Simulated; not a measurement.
# Ga12Na3, r2SCAN: a self-consistent calculation at fixed positions

Program: an electronic-structure code (development build), plane waves with its own PAW datasets. The cell is a slab in vacuum. It was generated, and needn't be a real material.

## Input

Lengths are in Å, energies in eV and positions fractional. Keys for the starting density, mixing and convergence are left out.

```yaml
crystal:
  lattice:
    - [5.664887, 0.0, 0.0]
    - [2.741485, 5.479116, 0.0]
    - [0.0, 0.0, 24.60452808]
  atoms:
    - { symbol: Ga, position: [0.482426, 0.242775, 0.34782609] }
    - { symbol: Ga, position: [0.991589, 0.227248, 0.46206443] }
    - { symbol: Ga, position: [0.487718, 0.238661, 0.59085967] }
    - { symbol: Ga, position: [0.73621, 0.730661, 0.34546487] }
    - { symbol: Ga, position: [0.248377, 0.746147, 0.47011799] }
    - { symbol: Ga, position: [0.717016, 0.813816, 0.59549362] }
    - { symbol: Na, position: [0.107174, 0.001671, 0.34654791] }
    - { symbol: Na, position: [0.582058, 0.055578, 0.4635363] }
    - { symbol: Na, position: [0.077062, 0.046266, 0.59428] }
    - { symbol: Ga, position: [0.625124, 0.500643, 0.41088786] }
    - { symbol: Ga, position: [0.099787, 0.519226, 0.52978844] }
    - { symbol: Ga, position: [0.570147, 0.549362, 0.65453513] }
    - { symbol: Ga, position: [0.107015, 0.528538, 0.41003405] }
    - { symbol: Ga, position: [0.609979, 0.545529, 0.53002275] }
    - { symbol: Ga, position: [0.084898, 0.538798, 0.65377055] }
kpoints:
  mp_grid: { grid: [4, 4, 1], shift: [0.0, 0.0, 0.0] }
magnetization:
  spin_polarized: false
scf:
  occupations: { method: gaussian, width: 0.0816 }
  lower_state_search: "off"
hamiltonian:
  pseudopotentials: { kind: paw }
  xc: r2scan
efield:
  axis: 3
  dipole_correction: true
basis:
  ecutwfc: 500
```

## Result

- Free energy: -49947.1738 eV per cell, -3329.8116 eV per atom (its zero depends on the PAW datasets)
- Energy extrapolated to zero smearing: -49947.1656 eV per cell
- Valence electrons: 183
- k-points at the start of the run: 10
- Spin: not polarised

Electrons near each atom are the smooth valence density's integral over a sphere (radii in Å: Ga 1.40, Na 1.40). The spheres may overlap, only waves up to 11 Å⁻¹ are summed, and the values aren't ionic charges.

| Atom | Electrons |
|---|---|
| Ga 1 | 11.85 |
| Ga 2 | 12.16 |
| Ga 3 | 12.18 |
| Ga 4 | 11.94 |
| Ga 5 | 12.36 |
| Ga 6 | 12.27 |
| Na 7 | 8.22 |
| Na 8 | 8.28 |
| Na 9 | 8.23 |
| Ga 10 | 12.28 |
| Ga 11 | 12.13 |
| Ga 12 | 11.83 |
| Ga 13 | 12.23 |
| Ga 14 | 12.12 |
| Ga 15 | 11.85 |

Long-wave Fourier components of the smooth valence density, as its integral over the cell times exp(-iG·r), in electrons:

| h k l | d, Å | Re | Im |
|---|---|---|---|
| 0 0 1 | 24.605 | -145 | -4.43 |
| 0 0 2 | 12.302 | 57.5 | 4.76 |
| 0 0 3 | 8.201 | 17.9 | -1.33 |
| 0 0 4 | 6.151 | -40.8 | -1.20 |
| 0 1 0 | 5.479 | -38.2 | 7.01 |
| 0 1 1 | 5.348 | 25.5 | -14.9 |
| 0 1 -1 | 5.348 | 34.5 | 6.26 |
| 1 0 0 | 5.066 | -7.32 | 5.40 |
| 0 1 2 | 5.005 | -6.81 | 5.63 |
| 0 1 -2 | 5.005 | -17.3 | -7.60 |
| 1 1 0 | 4.998 | -6.71 | 6.00 |
| 1 0 1 | 4.962 | 4.36 | -2.80 |
| 1 0 -1 | 4.962 | 3.21 | -1.70 |
| 0 0 5 | 4.921 | 17.5 | -1.62 |

This state isn't known to be the ground state.
